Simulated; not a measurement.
# S6O2N4, PBEsol: a self-consistent calculation at fixed positions

Program: an electronic-structure code (development build), plane waves with its own PAW datasets. The cell is strained, with displaced atoms. It was generated, and needn't be a real material.

## Input

Lengths are in Å, energies in eV and positions fractional. Keys for the starting density, mixing and convergence are left out.

```yaml
crystal:
  lattice:
    - [3.680898, 4.519019, 0.004686]
    - [3.700101, -4.534867, 0.16757]
    - [2.842794, 0.105486, -6.436848]
  atoms:
    - { symbol: S, position: [0.442632, 0.267071, 0.796328] }
    - { symbol: S, position: [0.277507, 0.434057, 0.279901] }
    - { symbol: O, position: [0.212023, 0.171215, 0.986973] }
    - { symbol: O, position: [0.18649, 0.228689, 0.489405] }
    - { symbol: S, position: [0.448369, 0.970472, 0.667032] }
    - { symbol: S, position: [0.967442, 0.439173, 0.176276] }
    - { symbol: "N", position: [0.600078, 0.840658, 0.812279] }
    - { symbol: "N", position: [0.857503, 0.626499, 0.293665] }
    - { symbol: S, position: [0.746887, 0.978513, 0.910144] }
    - { symbol: S, position: [0.984996, 0.745574, 0.401369] }
    - { symbol: "N", position: [0.683176, 0.24565, 0.875824] }
    - { symbol: "N", position: [0.248507, 0.669534, 0.360934] }
kpoints:
  mp_grid: { grid: [4, 4, 3], shift: [0.0, 0.5, 0.5] }
magnetization:
  spin_polarized: false
scf:
  occupations: { method: methfessel_paxton, width: 0.1789 }
  lower_state_search: "off"
hamiltonian:
  pseudopotentials: { kind: paw }
  xc: pbesol
total_charge: -2
basis:
  ecutwfc: 420
```

## Result

- Free energy: -7927.2012 eV per cell, -660.6001 eV per atom (its zero depends on the PAW datasets)
- Energy extrapolated to zero smearing: -7927.1981 eV per cell
- Valence electrons: 70
- k-points at the start of the run: 24
- Spin: not polarised

Electrons near each atom are the smooth valence density's integral over a sphere (radii in Å: S 1.32, O 0.95, N 1.02). The spheres may overlap, only waves up to 11 Å⁻¹ are summed, and the values aren't ionic charges.

| Atom | Electrons |
|---|---|
| S 1 | 6.89 |
| S 2 | 6.80 |
| O 3 | 5.83 |
| O 4 | 5.77 |
| S 5 | 5.82 |
| S 6 | 5.92 |
| N 7 | 5.46 |
| N 8 | 5.63 |
| S 9 | 6.82 |
| S 10 | 7.11 |
| N 11 | 5.18 |
| N 12 | 5.25 |

Long-wave Fourier components of the smooth valence density, as its integral over the cell times exp(-iG·r), in electrons:

| h k l | d, Å | Re | Im |
|---|---|---|---|
| 0 0 1 | 6.498 | 1.22 | -0.80 |
| 0 1 0 | 5.494 | 0.67 | -5.92 |
| 1 0 0 | 5.401 | 0.45 | -6.26 |
| 1 0 1 | 5.032 | -12.7 | -9.94 |
| 0 1 1 | 4.955 | 13.3 | 10.5 |
| 1 -1 0 | 4.525 | 0.06 | 0.41 |
| 1 -1 1 | 3.776 | -1.75 | 2.24 |
| 0 1 -1 | 3.704 | -2.21 | -23.8 |
| 1 -1 -1 | 3.654 | 1.85 | 2.60 |
| 1 1 1 | 3.649 | 1.92 | -0.73 |
| 1 0 -1 | 3.617 | 2.49 | 24.2 |
| 1 1 0 | 3.410 | -15.4 | 4.42 |
| 1 0 2 | 3.296 | 3.19 | -7.92 |
| 0 0 2 | 3.249 | -2.86 | 15.6 |

This state isn't known to be the ground state.
